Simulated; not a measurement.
# Zn6Rh2, PBE with spin-orbit coupling: a self-consistent calculation at fixed positions

Program: an electronic-structure code (development build), plane waves with its own PAW datasets. The cell is a known structure type with other elements put in, then strained and with its atoms displaced. It was generated, and needn't be a real material.

## Input

Lengths are in Å, energies in eV and positions fractional. Keys for the starting density, mixing and convergence are left out.

```yaml
crystal:
  lattice:
    - [4.938779, 0.039594, -0.024314]
    - [0.039594, 4.929326, 0.04104]
    - [-0.024314, 0.04104, 4.906457]
  atoms:
    - { symbol: Zn, position: [0.238939, 0.999459, 0.499913] }
    - { symbol: Zn, position: [0.509398, 0.746705, 0.005886] }
    - { symbol: Zn, position: [0.754533, 0.008888, 0.487464] }
    - { symbol: Zn, position: [0.493393, 0.244082, 0.006455] }
    - { symbol: Zn, position: [0.99285, 0.500876, 0.750038] }
    - { symbol: Zn, position: [0.992968, 0.495667, 0.257173] }
    - { symbol: Rh, position: [0.996448, 0.996082, 0.000841], spin: 1, spin_axis: [-0.00496, 0.00836, 0.99995] }
    - { symbol: Rh, position: [0.48932, 0.49593, 0.496425], spin: 1, spin_axis: [-0.00496, 0.00836, 0.99995] }
kpoints:
  mp_grid: { grid: [4, 4, 4], shift: [0.0, 0.0, 0.0] }
magnetization:
  noncollinear: true
  spin_orbit: true
scf:
  occupations: { method: fermi_dirac }
hamiltonian:
  pseudopotentials: { kind: paw_fr }
  xc: pbe
basis:
  ecutwfc: 420
```

## Result

- Free energy: -32725.3356 eV per cell, -4090.6670 eV per atom (its zero depends on the PAW datasets)
- Energy extrapolated to zero smearing: -32725.2860 eV per cell
- Valence electrons: 106
- k-points at the start of the run: 64
- Spin: spinor wavefunctions, with every site's spin moment under 0.01 μB

Electrons near each atom are the smooth valence density's integral over a sphere (radii in Å: Zn 1.40, Rh 1.40). The spheres may overlap, only waves up to 11 Å⁻¹ are summed, and the values aren't ionic charges.

| Atom | Electrons |
|---|---|
| Zn 1 | 11.30 |
| Zn 2 | 11.29 |
| Zn 3 | 11.31 |
| Zn 4 | 11.29 |
| Zn 5 | 11.29 |
| Zn 6 | 11.31 |
| Rh 7 | 16.22 |
| Rh 8 | 16.21 |

Long-wave Fourier components of the smooth valence density, as its integral over the cell times exp(-iG·r), in electrons:

| h k l | d, Å | Re | Im |
|---|---|---|---|
| 1 0 0 | 4.938 | 1.05 | 0.48 |
| 0 1 0 | 4.928 | 0.15 | -0.77 |
| 0 0 1 | 4.906 | -0.44 | -2.00 |
| 1 1 0 | 3.517 | 6.27 | 0.66 |
| 0 1 1 | 3.506 | 6.13 | 0.58 |
| 1 0 -1 | 3.498 | 3.89 | 0.33 |
| 1 0 1 | 3.463 | 5.19 | 2.12 |
| 1 -1 0 | 3.460 | 6.92 | -0.15 |
| 0 1 -1 | 3.448 | 6.74 | 1.62 |
| 1 1 1 | 2.865 | -1.42 | -0.77 |
| 1 -1 -1 | 2.853 | -0.15 | -0.14 |
| 1 1 -1 | 2.852 | -2.28 | -0.09 |
| 1 -1 1 | 2.803 | 1.62 | -0.74 |
| 2 0 0 | 2.469 | 32.4 | 2.03 |

This state isn't known to be the ground state.
